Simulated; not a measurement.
# Al2C2Mg, PBE: a self-consistent calculation at fixed positions

Program: an electronic-structure code (development build), plane waves with its own PAW datasets. The cell is strained, with displaced atoms. It was generated, and needn't be a real material.

## Input

Lengths are in Å, energies in eV and positions fractional. Keys for the starting density, mixing and convergence are left out.

```yaml
crystal:
  lattice:
    - [3.314266, 0.06317, -0.072123]
    - [-1.602427, 2.844281, 0.060328]
    - [-0.124234, 0.048267, 5.767043]
  atoms:
    - { symbol: Al, position: [0.320655, 0.603251, 0.379427] }
    - { symbol: Al, position: [0.604586, 0.315367, 0.593988] }
    - { symbol: C, position: [0.333418, 0.645724, 0.745028] }
    - { symbol: C, position: [0.654718, 0.355601, 0.248805] }
    - { symbol: Mg, position: [0.950773, 0.030235, 0.99367] }
kpoints:
  mp_grid: { grid: [6, 6, 3], shift: [0.5, 0.0, 0.5] }
magnetization:
  spin_polarized: false
scf:
  occupations: { method: fermi_dirac }
  lower_state_search: "off"
hamiltonian:
  pseudopotentials: { kind: paw }
  xc: pbe
basis:
  ecutwfc: 420
```

## Result

- Free energy: -3497.9703 eV per cell, -699.5941 eV per atom (its zero depends on the PAW datasets)
- Energy extrapolated to zero smearing: -3497.9701 eV per cell
- Valence electrons: 24
- k-points at the start of the run: 54
- Spin: not polarised

Electrons near each atom are the smooth valence density's integral over a sphere (radii in Å: Al 1.40, C 1.06, Mg 1.40). The spheres may overlap, only waves up to 11 Å⁻¹ are summed, and the values aren't ionic charges.

| Atom | Electrons |
|---|---|
| Al 1 | 3.38 |
| Al 2 | 3.33 |
| C 3 | 3.90 |
| C 4 | 4.00 |
| Mg 5 | 9.18 |

Long-wave Fourier components of the smooth valence density, as its integral over the cell times exp(-iG·r), in electrons:

| h k l | d, Å | Re | Im |
|---|---|---|---|
| 0 0 1 | 5.762 | 5.72 | 0.12 |
| 1 0 0 | 2.918 | 3.44 | 1.94 |
| 0 0 2 | 2.881 | 2.35 | 0.41 |
| 0 1 0 | 2.874 | 3.32 | -1.46 |
| 1 -1 0 | 2.822 | 4.37 | 3.24 |
| 1 0 -1 | 2.634 | 3.42 | 1.79 |
| 0 1 1 | 2.591 | 3.78 | -0.87 |
| 1 -1 -1 | 2.582 | 9.68 | 3.07 |
| 1 0 1 | 2.573 | 9.80 | 2.49 |
| 0 1 -1 | 2.554 | 9.73 | -1.62 |
| 1 -1 1 | 2.489 | 2.16 | 3.17 |
| 1 0 -2 | 2.081 | 7.34 | 1.33 |
| 1 -1 -2 | 2.064 | 5.93 | 2.44 |
| 0 1 2 | 2.053 | 7.56 | -0.57 |

This state isn't known to be the ground state.
